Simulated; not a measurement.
# CrP2, r2SCAN0: a self-consistent calculation at fixed positions

Program: an electronic-structure code (development build), plane waves with its own PAW datasets. The cell is a crystal's, with a point defect. It was generated, and needn't be a real material.

## Input

Lengths are in Å, energies in eV and positions fractional. Keys for the starting density, mixing and convergence are left out.

```yaml
crystal:
  lattice:
    - [1.948756, 3.268721, 0.06885]
    - [-1.795805, 3.180415, 0.01383]
    - [0.072861, 0.063213, 4.727985]
  atoms:
    - { symbol: Cr, position: [0.990885, 0.95187, 0.020096], spin: 3.0 }
    - { symbol: P, position: [0.386486, 0.267264, 0.271272] }
    - { symbol: P, position: [0.627635, 0.693682, 0.779784] }
kpoints:
  mp_grid: { grid: [5, 6, 4], shift: [0, 0, 0] }
magnetization:
  spin_polarized: true
scf:
  occupations: { method: fermi_dirac, width: 0.015 }
hamiltonian:
  pseudopotentials: { kind: paw }
  xc: r2scan0
basis:
  ecutwfc: 500
```

## Result

- Free energy: -4897.3646 eV per cell, -1632.4549 eV per atom (its zero depends on the PAW datasets)
- Energy extrapolated to zero smearing: -4897.3645 eV per cell
- Valence electrons: 24
- k-points at the start of the run: 62
- Spin: collinear
- Total spin moment of the cell: about 3.3 μB

Electrons near each atom are the smooth valence density's integral over a sphere (radii in Å: Cr 1.40, P 1.39). The spheres may overlap, only waves up to 11 Å⁻¹ are summed, and the values aren't ionic charges. The spin moments are the program's own, from other spheres that don't overlap.

| Atom | Electrons | Spin moment, μB |
|---|---|---|
| Cr 1 | 13.50 | 2.99 |
| P 2 | 4.32 | -0.06 |
| P 3 | 4.34 | -0.09 |

Long-wave Fourier components of the smooth valence density, as the integral over the cell of the density times exp(-iG·r), in electrons:

| h k l | d, Å | Re | Im |
|---|---|---|---|
| 0 0 1 | 4.725 | 11.7 | -1.50 |
| 1 0 0 | 3.302 | 6.92 | 0.72 |
| 1 1 0 | 3.221 | 7.18 | 3.33 |
| 0 1 0 | 3.171 | 8.43 | 2.81 |
| 1 0 1 | 2.757 | 6.94 | -0.19 |
| 1 1 1 | 2.693 | 10.6 | 1.86 |
| 1 0 -1 | 2.659 | 9.89 | 1.77 |
| 0 1 -1 | 2.648 | 10.1 | 4.25 |
| 1 1 -1 | 2.631 | 5.44 | 3.51 |
| 0 1 1 | 2.618 | 5.95 | 1.60 |
| 0 0 2 | 2.363 | 5.90 | -1.39 |
| 1 0 2 | 1.958 | 6.64 | -1.36 |
| 1 1 2 | 1.928 | 6.70 | 0.53 |
| 0 1 -2 | 1.906 | 5.67 | 3.42 |

This state isn't known to be the ground state.
